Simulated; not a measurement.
# CaO, PBE: a self-consistent calculation at fixed positions

Program: an electronic-structure code (development build), plane waves with its own PAW datasets. The cell matches entry 9006695 of the Crystallography Open Database, at 0.989 times its volume per atom.

## Input

Lengths are in Å, energies in eV and positions fractional. Keys for the starting density, mixing and convergence are left out.

```yaml
crystal:
  lattice:
    - [0.0, 2.40052088, 2.40052088]
    - [2.40052088, 0.0, 2.40052088]
    - [2.40052088, 2.40052088, 0.0]
  atoms:
    - { symbol: Ca, position: [0.0, 0.0, 0.0] }
    - { symbol: O, position: [0.5, 0.5, 0.5] }
kpoints:
  mp_grid: { grid: [6, 6, 6], shift: [0.0, 0.0, 0.0] }
magnetization:
  spin_polarized: false
scf:
  occupations: { method: fermi_dirac }
hamiltonian:
  pseudopotentials: { kind: paw }
  xc: pbe
basis:
  ecutwfc: 420
```

## Result

- Free energy: -2387.7194 eV per cell, -1193.8597 eV per atom (its zero depends on the PAW datasets)
- Energy extrapolated to zero smearing: -2387.7194 eV per cell
- Valence electrons: 16
- k-points at the start of the run: 16
- Spin: not polarised

Electrons near each atom are the smooth valence density's integral over a sphere (radii in Å: Ca 1.40, O 0.95). The spheres may overlap, only waves up to 11 Å⁻¹ are summed, and the values aren't ionic charges.

| Atom | Electrons |
|---|---|
| Ca 1 | 8.67 |
| O 2 | 5.67 |

Long-wave Fourier components of the smooth valence density, as its integral over the cell times exp(-iG·r), in electrons:

| h k l | d, Å | Re | Im |
|---|---|---|---|
| 0 0 1 | 2.772 | 0.96 | 0.00 |
| 0 1 0 | 2.772 | 0.96 | 0.00 |
| 1 0 0 | 2.772 | 0.96 | 0.00 |
| 1 1 1 | 2.772 | 0.96 | 0.00 |
| 0 1 1 | 2.401 | 8.41 | 0.00 |
| 1 0 1 | 2.401 | 8.41 | 0.00 |
| 1 1 0 | 2.401 | 8.41 | 0.00 |
| 0 1 -1 | 1.697 | 4.93 | 0.00 |
| 1 0 -1 | 1.697 | 4.93 | 0.00 |
| 1 1 2 | 1.697 | 4.93 | 0.00 |
| 1 2 1 | 1.697 | 4.93 | 0.00 |
| 1 -1 0 | 1.697 | 4.93 | 0.00 |
| 2 1 1 | 1.697 | 4.93 | 0.00 |
| 0 1 2 | 1.448 | 0.21 | 0.00 |

This state isn't known to be the ground state.
